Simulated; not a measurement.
# Pb2Ti2O6, r2SCAN: a self-consistent calculation at fixed positions

Program: an electronic-structure code (development build), plane waves with its own PAW datasets. The cell matches entry 2107522 of the Crystallography Open Database, at 0.990 times its volume per atom.

## Input

Lengths are in Å, energies in eV and positions fractional. Keys for the starting density, mixing and convergence are left out.

```yaml
crystal:
  lattice:
    - [3.89090266, 0.0, 0.0]
    - [0.0, 3.89090266, 0.0]
    - [0.0, 0.0, 8.25298293]
  atoms:
    - { symbol: Pb, position: [0.0, 0.0, 0.0] }
    - { symbol: Pb, position: [0.0, 0.0, 0.5] }
    - { symbol: Ti, position: [0.5, 0.5, 0.2684] }
    - { symbol: Ti, position: [0.5, 0.5, 0.7684] }
    - { symbol: O, position: [0.5, 0.5, 0.055] }
    - { symbol: O, position: [0.5, 0.5, 0.555] }
    - { symbol: O, position: [0.5, 0.0, 0.3045] }
    - { symbol: O, position: [0.5, 0.0, 0.8045] }
    - { symbol: O, position: [0.0, 0.5, 0.3045] }
    - { symbol: O, position: [0.0, 0.5, 0.8045] }
kpoints:
  mp_grid: { grid: [5, 5, 2], shift: [0.5, 0.5, 0.5] }
magnetization:
  spin_polarized: true
scf:
  occupations: { method: fermi_dirac }
hamiltonian:
  pseudopotentials: { kind: paw }
  xc: r2scan
basis:
  ecutwfc: 500
```

## Result

- Free energy: -32271.7561 eV per cell, -3227.1756 eV per atom (its zero depends on the PAW datasets)
- Energy extrapolated to zero smearing: -32271.7561 eV per cell
- Valence electrons: 88
- k-points at the start of the run: 6
- Spin: collinear, with every site's spin moment under 0.01 μB

Electrons near each atom are the smooth valence density's integral over a sphere (radii in Å: Pb 1.40, Ti 1.40, O 0.95). The spheres may overlap, only waves up to 11 Å⁻¹ are summed, and the values aren't ionic charges.

| Atom | Electrons |
|---|---|
| Pb 1 | 11.83 |
| Pb 2 | 11.83 |
| Ti 3 | 12.07 |
| Ti 4 | 12.07 |
| O 5 | 5.74 |
| O 6 | 5.74 |
| O 7 | 5.75 |
| O 8 | 5.75 |
| O 9 | 5.75 |
| O 10 | 5.75 |

Long-wave Fourier components of the smooth valence density, as its integral over the cell times exp(-iG·r), in electrons:

| h k l | d, Å | Re | Im |
|---|---|---|---|
| 0 0 2 | 4.127 | -5.98 | 10.4 |
| 0 1 0 | 3.891 | -8.66 | 0.00 |
| 1 0 0 | 3.891 | -8.66 | 0.00 |
| 0 1 2 | 2.831 | 20.7 | 2.40 |
| 0 1 -2 | 2.831 | 20.7 | -2.40 |
| 1 0 2 | 2.831 | 20.7 | 2.40 |
| 1 0 -2 | 2.831 | 20.7 | -2.40 |
| 1 1 0 | 2.751 | 18.3 | 0.00 |
| 1 -1 0 | 2.751 | 18.3 | 0.00 |
| 1 1 2 | 2.289 | 16.6 | -11.3 |
| 1 1 -2 | 2.289 | 16.6 | 11.3 |
| 1 -1 2 | 2.289 | 16.6 | -11.3 |
| 1 -1 -2 | 2.289 | 16.6 | 11.3 |
| 0 0 4 | 2.063 | 21.6 | -23.3 |

This state isn't known to be the ground state.
